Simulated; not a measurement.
# Ho2Cl8Br, PBE: a self-consistent calculation at fixed positions

Program: an electronic-structure code (development build), plane waves with its own PAW datasets. The cell is a crystal's, with a point defect. It was generated, and needn't be a real material.

## Input

Lengths are in Å, energies in eV and positions fractional. Keys for the starting density, mixing and convergence are left out.

```yaml
crystal:
  lattice:
    - [6.588391, -0.038398, 0.0089]
    - [-0.04477, 7.621675, 0.039089]
    - [-2.099, 0.043335, 6.02404]
  atoms:
    - { symbol: Ho, position: [0.522325, 0.325318, 0.257664] }
    - { symbol: Ho, position: [0.511532, 0.668133, 0.758343] }
    - { symbol: Cl, position: [0.26763, 0.613076, 0.01259] }
    - { symbol: Cl, position: [0.723197, 0.595905, 0.521281] }
    - { symbol: Cl, position: [0.749011, 0.405821, 0.988423] }
    - { symbol: Cl, position: [0.276362, 0.404076, 0.511217] }
    - { symbol: Cl, position: [0.252029, 0.154388, 0.022193] }
    - { symbol: Cl, position: [0.755324, 0.142361, 0.482525] }
    - { symbol: Cl, position: [0.74842, 0.865006, 0.959366] }
    - { symbol: Cl, position: [0.246763, 0.853875, 0.531691] }
    - { symbol: Br, position: [0.54876, 0.891059, 0.276924] }
kpoints:
  mp_grid: { grid: [3, 3, 3], shift: [0.5, 0.5, 0.0] }
magnetization:
  spin_polarized: false
scf:
  occupations: { method: fermi_dirac }
  lower_state_search: "off"
hamiltonian:
  pseudopotentials: { kind: paw }
  xc: pbe
basis:
  ecutwfc: 420
```

## Result

- Free energy: -34064.5642 eV per cell, -3096.7786 eV per atom (its zero depends on the PAW datasets)
- Energy extrapolated to zero smearing: -34063.8196 eV per cell
- Valence electrons: 105
- k-points at the start of the run: 14
- Spin: not polarised

Electrons near each atom are the smooth valence density's integral over a sphere (radii in Å: Ho 1.40, Cl 1.28, Br 1.40). The spheres may overlap, only waves up to 11 Å⁻¹ are summed, and the values aren't ionic charges.

| Atom | Electrons |
|---|---|
| Ho 1 | 19.24 |
| Ho 2 | 19.30 |
| Cl 3 | 6.15 |
| Cl 4 | 6.26 |
| Cl 5 | 6.21 |
| Cl 6 | 6.19 |
| Cl 7 | 6.24 |
| Cl 8 | 6.30 |
| Cl 9 | 6.30 |
| Cl 10 | 6.23 |
| Br 11 | 5.84 |

Long-wave Fourier components of the smooth valence density, as its integral over the cell times exp(-iG·r), in electrons:

| h k l | d, Å | Re | Im |
|---|---|---|---|
| 0 1 0 | 7.621 | -18.5 | 3.62 |
| 1 0 0 | 6.224 | -44.3 | 5.41 |
| 0 0 1 | 6.027 | -0.83 | -2.96 |
| 1 0 -1 | 5.280 | 0.53 | -4.60 |
| 1 -1 0 | 4.839 | 14.1 | 2.56 |
| 1 1 0 | 4.803 | 15.1 | -3.45 |
| 0 1 1 | 4.751 | -30.0 | -3.40 |
| 0 1 -1 | 4.704 | 29.0 | 5.23 |
| 1 -1 -1 | 4.372 | 28.4 | -5.93 |
| 1 1 -1 | 4.309 | -31.6 | -2.64 |
| 0 2 0 | 3.811 | -15.1 | 3.11 |
| 1 0 1 | 3.758 | 2.01 | 3.05 |
| 1 1 1 | 3.373 | 20.5 | -0.99 |
| 1 -1 1 | 3.368 | -19.9 | 6.58 |

This state isn't known to be the ground state.
